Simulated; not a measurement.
# YbTe, r2SCAN: a self-consistent calculation at fixed positions

Program: an electronic-structure code (development build), plane waves with its own PAW datasets. The cell matches entry 1010893 of the Crystallography Open Database, at 1.035 times its volume per atom.

## Input

Lengths are in Å, energies in eV and positions fractional. Keys for the starting density, mixing and convergence are left out.

```yaml
crystal:
  lattice:
    - [0.0, 3.206821, 3.206821]
    - [3.206821, 0.0, 3.206821]
    - [3.206821, 3.206821, 0.0]
  atoms:
    - { symbol: Yb, position: [0.0, 0.0, 0.0] }
    - { symbol: Te, position: [0.5, 0.5, 0.5] }
kpoints:
  mp_grid: { grid: [5, 5, 5], shift: [0.0, 0.0, 0.0] }
magnetization:
  spin_polarized: false
scf:
  occupations: { method: fermi_dirac }
  lower_state_search: standard
hamiltonian:
  pseudopotentials: { kind: paw }
  xc: r2scan
basis:
  ecutwfc: 500
```

## Result

- Free energy: -20804.3017 eV per cell, -10402.1508 eV per atom (its zero depends on the PAW datasets)
- Energy extrapolated to zero smearing: -20804.2753 eV per cell
- Valence electrons: 40
- k-points at the start of the run: 10
- Spin: not polarised

Electrons near each atom are the smooth valence density's integral over a sphere (radii in Å: Yb 1.40, Te 1.40). The spheres may overlap, only waves up to 11 Å⁻¹ are summed, and the values aren't ionic charges.

| Atom | Electrons |
|---|---|
| Yb 1 | 21.98 |
| Te 2 | 14.27 |

Long-wave Fourier components of the smooth valence density, as its integral over the cell times exp(-iG·r), in electrons:

| h k l | d, Å | Re | Im |
|---|---|---|---|
| 0 0 1 | 3.703 | 7.19 | 0.00 |
| 0 1 0 | 3.703 | 7.19 | 0.00 |
| 1 0 0 | 3.703 | 7.19 | 0.00 |
| 1 1 1 | 3.703 | 7.19 | 0.00 |
| 0 1 1 | 3.207 | 27.1 | 0.00 |
| 1 0 1 | 3.207 | 27.1 | 0.00 |
| 1 1 0 | 3.207 | 27.1 | 0.00 |
| 1 2 1 | 2.268 | 20.5 | 0.00 |
| 2 1 1 | 2.268 | 20.5 | 0.00 |
| 0 1 -1 | 2.268 | 20.5 | 0.00 |
| 1 0 -1 | 2.268 | 20.5 | 0.00 |
| 1 1 2 | 2.268 | 20.5 | 0.00 |
| 1 -1 0 | 2.268 | 20.5 | 0.00 |
| 0 2 1 | 1.934 | 5.97 | 0.00 |

This state isn't known to be the ground state.
